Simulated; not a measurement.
# TmCr, PBE0: a self-consistent calculation at fixed positions

Program: an electronic-structure code (development build), plane waves with its own PAW datasets. The cell is a known structure type with other elements put in, at an estimated volume. It was generated, and needn't be a real material.

## Input

Lengths are in Å, energies in eV and positions fractional. Keys for the starting density, mixing and convergence are left out.

```yaml
crystal:
  lattice:
    - [3.27554078, 0.0, 0.0]
    - [0.0, 3.27554078, 0.0]
    - [0.0, 0.0, 3.27554078]
  atoms:
    - { symbol: Tm, position: [0.5, 0.5, 0.5], spin: 2.0 }
    - { symbol: Cr, position: [0.0, 0.0, 0.0], spin: 3.0 }
kpoints:
  mp_grid: { grid: [6, 6, 6], shift: [0, 0, 0] }
magnetization:
  spin_polarized: true
scf:
  occupations: { method: methfessel_paxton, width: 0.0361 }
hamiltonian:
  pseudopotentials: { kind: paw }
  xc: pbe0
basis:
  ecutwfc: 420
```

## Result

- Free energy: -16284.3793 eV per cell, -8142.1897 eV per atom (its zero depends on the PAW datasets)
- Energy extrapolated to zero smearing: -16284.3793 eV per cell
- Valence electrons: 37
- k-points at the start of the run: 20
- Spin: collinear
- Total spin moment of the cell: about 5.2 μB

Electrons near each atom are the smooth valence density's integral over a sphere (radii in Å: Tm 1.40, Cr 1.40). The spheres may overlap, only waves up to 11 Å⁻¹ are summed, and the values aren't ionic charges. The spin moments are the program's own, from other spheres that don't overlap.

| Atom | Electrons | Spin moment, μB |
|---|---|---|
| Tm 1 | 20.98 | 1.92 |
| Cr 2 | 13.41 | 3.15 |

Long-wave Fourier components of the smooth valence density, as its integral over the cell times exp(-iG·r), in electrons:

| h k l | d, Å | Re | Im |
|---|---|---|---|
| 0 0 1 | 3.276 | -6.44 | 0.00 |
| 0 1 0 | 3.276 | -6.45 | 0.00 |
| 1 0 0 | 3.276 | -6.44 | 0.00 |
| 0 1 1 | 2.316 | 20.6 | 0.00 |
| 0 1 -1 | 2.316 | 20.6 | 0.00 |
| 1 0 1 | 2.316 | 20.6 | 0.00 |
| 1 0 -1 | 2.316 | 20.6 | 0.00 |
| 1 1 0 | 2.316 | 20.6 | 0.00 |
| 1 -1 0 | 2.316 | 20.6 | 0.00 |
| 1 1 1 | 1.891 | -4.67 | 0.00 |
| 1 1 -1 | 1.891 | -4.68 | 0.00 |
| 1 -1 1 | 1.891 | -4.67 | 0.00 |
| 1 -1 -1 | 1.891 | -4.68 | 0.00 |
| 0 0 2 | 1.638 | 14.3 | 0.00 |

This state isn't known to be the ground state. A hybrid can settle in a wrong state on a partly filled d or f shell, so these values are doubtful.
